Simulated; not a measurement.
# B2Lu, PBEsol: a self-consistent calculation at fixed positions

Program: an electronic-structure code (development build), plane waves with its own PAW datasets. The cell is strained, with displaced atoms. It was generated, and needn't be a real material.

## Input

Lengths are in Å, energies in eV and positions fractional. Keys for the starting density, mixing and convergence are left out.

```yaml
crystal:
  lattice:
    - [3.214296, -0.000875, 0.017197]
    - [-1.607906, 2.782327, -0.038245]
    - [0.019645, -0.039106, 3.642668]
  atoms:
    - { symbol: B, position: [0.307513, 0.674286, 0.543596] }
    - { symbol: B, position: [0.679878, 0.326438, 0.499702] }
    - { symbol: Lu, position: [0.010061, 0.981976, 0.963703] }
kpoints:
  mp_grid: { grid: [6, 6, 5], shift: [0.0, 0.5, 0.0] }
magnetization:
  spin_polarized: false
scf:
  occupations: { method: fermi_dirac }
  lower_state_search: "off"
hamiltonian:
  pseudopotentials: { kind: paw }
  xc: pbesol
basis:
  ecutwfc: 420
```

## Result

- Free energy: -14918.5525 eV per cell, -4972.8508 eV per atom (its zero depends on the PAW datasets)
- Energy extrapolated to zero smearing: -14918.5362 eV per cell
- Valence electrons: 31
- k-points at the start of the run: 90
- Spin: not polarised

Electrons near each atom are the smooth valence density's integral over a sphere (radii in Å: B 1.15, Lu 1.40). The spheres may overlap, only waves up to 11 Å⁻¹ are summed, and the values aren't ionic charges.

| Atom | Electrons |
|---|---|
| B 1 | 3.18 |
| B 2 | 3.11 |
| Lu 3 | 23.39 |

Long-wave Fourier components of the smooth valence density, as the integral over the cell of the density times exp(-iG·r), in electrons:

| h k l | d, Å | Re | Im |
|---|---|---|---|
| 0 0 1 | 3.642 | 15.1 | 4.87 |
| 1 -1 0 | 2.784 | 14.6 | -2.96 |
| 1 0 0 | 2.783 | 15.4 | -1.09 |
| 0 1 0 | 2.781 | 15.2 | 1.87 |
| 0 1 -1 | 2.234 | 14.7 | -1.46 |
| 1 -1 1 | 2.233 | 14.7 | 0.62 |
| 1 0 -1 | 2.213 | 13.5 | -3.87 |
| 1 0 1 | 2.210 | 14.3 | 2.17 |
| 1 -1 -1 | 2.191 | 13.6 | -5.13 |
| 0 1 1 | 2.188 | 13.3 | 4.47 |
| 0 0 2 | 1.821 | 10.6 | 4.73 |
| 2 -1 0 | 1.607 | 9.41 | -2.23 |
| 1 -2 0 | 1.606 | 9.31 | -2.69 |
| 1 1 0 | 1.606 | 9.63 | 0.48 |

This state isn't known to be the ground state.
